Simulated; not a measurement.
# P4Na6Au2, PBE: a self-consistent calculation at fixed positions

Program: an electronic-structure code (development build), plane waves with its own PAW datasets. The cell is a known structure type with other elements put in, then strained and with its atoms displaced. It was generated, and needn't be a real material.

## Input

Lengths are in Å, energies in eV and positions fractional. Keys for the starting density, mixing and convergence are left out.

```yaml
crystal:
  lattice:
    - [3.718304, 2.264512, 5.357269]
    - [-3.748764, 2.21278, 5.398645]
    - [-0.060032, -4.35377, 5.329045]
  atoms:
    - { symbol: P, position: [0.157117, 0.161856, 0.108612] }
    - { symbol: P, position: [0.365209, 0.347423, 0.376405] }
    - { symbol: P, position: [0.86991, 0.845551, 0.84954] }
    - { symbol: P, position: [0.657901, 0.657405, 0.61387] }
    - { symbol: Na, position: [0.961555, 0.545996, 0.233994] }
    - { symbol: Na, position: [0.260196, 0.957625, 0.525697] }
    - { symbol: Na, position: [0.529831, 0.260974, 0.977766] }
    - { symbol: Na, position: [0.03881, 0.501361, 0.685395] }
    - { symbol: Na, position: [0.730907, 0.066506, 0.470632] }
    - { symbol: Na, position: [0.477388, 0.765111, 0.01015] }
    - { symbol: Au, position: [0.013363, 0.977654, 0.961078] }
    - { symbol: Au, position: [0.511523, 0.510307, 0.506269] }
kpoints:
  mp_grid: { grid: [3, 3, 3], shift: [0.0, 0.0, 0.0] }
magnetization:
  spin_polarized: false
scf:
  occupations: { method: fermi_dirac, width: 0.133 }
  lower_state_search: "off"
hamiltonian:
  pseudopotentials: { kind: paw }
  xc: pbe
basis:
  ecutwfc: 420
```

## Result

- Free energy: -38240.5587 eV per cell, -3186.7132 eV per atom (its zero depends on the PAW datasets)
- Energy extrapolated to zero smearing: -38240.2927 eV per cell
- Valence electrons: 112
- k-points at the start of the run: 14
- Spin: not polarised

Electrons near each atom are the smooth valence density's integral over a sphere (radii in Å: P 1.39, Na 1.40, Au 1.40). The spheres may overlap, only waves up to 11 Å⁻¹ are summed, and the values aren't ionic charges.

| Atom | Electrons |
|---|---|
| P 1 | 4.27 |
| P 2 | 4.47 |
| P 3 | 4.91 |
| P 4 | 4.74 |
| Na 5 | 8.41 |
| Na 6 | 8.41 |
| Na 7 | 8.37 |
| Na 8 | 8.48 |
| Na 9 | 8.42 |
| Na 10 | 8.37 |
| Au 11 | 18.10 |
| Au 12 | 18.13 |

Long-wave Fourier components of the smooth valence density, as its integral over the cell times exp(-iG·r), in electrons:

| h k l | d, Å | Re | Im |
|---|---|---|---|
| 0 0 1 | 6.067 | -3.17 | 5.05 |
| 1 0 0 | 6.050 | -1.65 | 0.00 |
| 0 1 0 | 6.029 | -0.70 | 4.57 |
| 1 1 1 | 5.361 | -0.35 | 7.14 |
| 1 1 0 | 5.136 | 17.8 | 1.08 |
| 0 1 1 | 5.078 | 18.6 | 5.50 |
| 1 0 1 | 4.994 | 19.4 | 1.01 |
| 1 0 -1 | 3.810 | 17.1 | -4.43 |
| 0 1 -1 | 3.764 | 24.3 | -1.64 |
| 1 -1 0 | 3.733 | 15.8 | -6.57 |
| 1 2 1 | 3.440 | 21.8 | 1.45 |
| 2 1 1 | 3.421 | 25.3 | 0.30 |
| 1 1 2 | 3.409 | 25.7 | 8.25 |
| 1 1 -1 | 3.238 | 0.99 | -2.86 |

This state isn't known to be the ground state.
